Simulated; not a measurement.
# CdO2Br2, a composed functional: a self-consistent calculation at fixed positions

Program: an electronic-structure code (development build), plane waves with its own PAW datasets. The cell is a known structure type with other elements put in, at an estimated volume. It was generated, and needn't be a real material.

## Input

Lengths are in Å, energies in eV and positions fractional. Keys for the starting density, mixing and convergence are left out.

```yaml
crystal:
  lattice:
    - [-4.171806, 0.0, 0.0]
    - [0.0, -4.318274, 4.318274]
    - [0.0, 4.318274, 4.318274]
  atoms:
    - { symbol: Cd, position: [0.0, 0.0, 0.0] }
    - { symbol: O, position: [0.0, 0.75, 0.25] }
    - { symbol: O, position: [0.0, 0.25, 0.75] }
    - { symbol: Br, position: [0.5, 0.233, 0.233] }
    - { symbol: Br, position: [0.5, 0.767, 0.767] }
kpoints:
  mp_grid: { grid: [4, 3, 3], shift: [0.5, 0.5, 0.5] }
magnetization:
  spin_polarized: false
scf:
  occupations: { method: fermi_dirac }
  lower_state_search: "off"
hamiltonian:
  pseudopotentials: { kind: paw }
  xc: { exchange: r2scan, correlation: pbesol }
basis:
  ecutwfc: 500
```

## Result

- Free energy: -15004.4320 eV per cell, -3000.8864 eV per atom (its zero depends on the PAW datasets)
- Energy extrapolated to zero smearing: -15004.1569 eV per cell
- Valence electrons: 46
- k-points at the start of the run: 8
- Spin: not polarised

Electrons near each atom are the smooth valence density's integral over a sphere (radii in Å: Cd 1.40, O 0.95, Br 1.40). The spheres may overlap, only waves up to 11 Å⁻¹ are summed, and the values aren't ionic charges.

| Atom | Electrons |
|---|---|
| Cd 1 | 18.57 |
| O 2 | 5.24 |
| O 3 | 5.24 |
| Br 4 | 5.86 |
| Br 5 | 5.86 |

Long-wave Fourier components of the smooth valence density, as its integral over the cell times exp(-iG·r), in electrons:

| h k l | d, Å | Re | Im |
|---|---|---|---|
| 0 0 1 | 6.107 | 18.9 | 0.00 |
| 0 1 0 | 6.107 | 18.9 | 0.00 |
| 0 1 1 | 4.318 | 17.6 | 0.00 |
| 0 1 -1 | 4.318 | 14.5 | 0.00 |
| 1 0 0 | 4.172 | 17.3 | 0.00 |
| 1 0 1 | 3.445 | 13.7 | 0.00 |
| 1 0 -1 | 3.445 | 13.7 | 0.00 |
| 1 1 0 | 3.445 | 13.7 | 0.00 |
| 1 -1 0 | 3.445 | 13.7 | 0.00 |
| 0 0 2 | 3.054 | -0.80 | 0.00 |
| 0 2 0 | 3.054 | -0.80 | 0.00 |
| 1 1 1 | 3.000 | 27.5 | 0.00 |
| 1 1 -1 | 3.000 | -0.85 | 0.00 |
| 1 -1 1 | 3.000 | -0.85 | 0.00 |

This state isn't known to be the ground state.
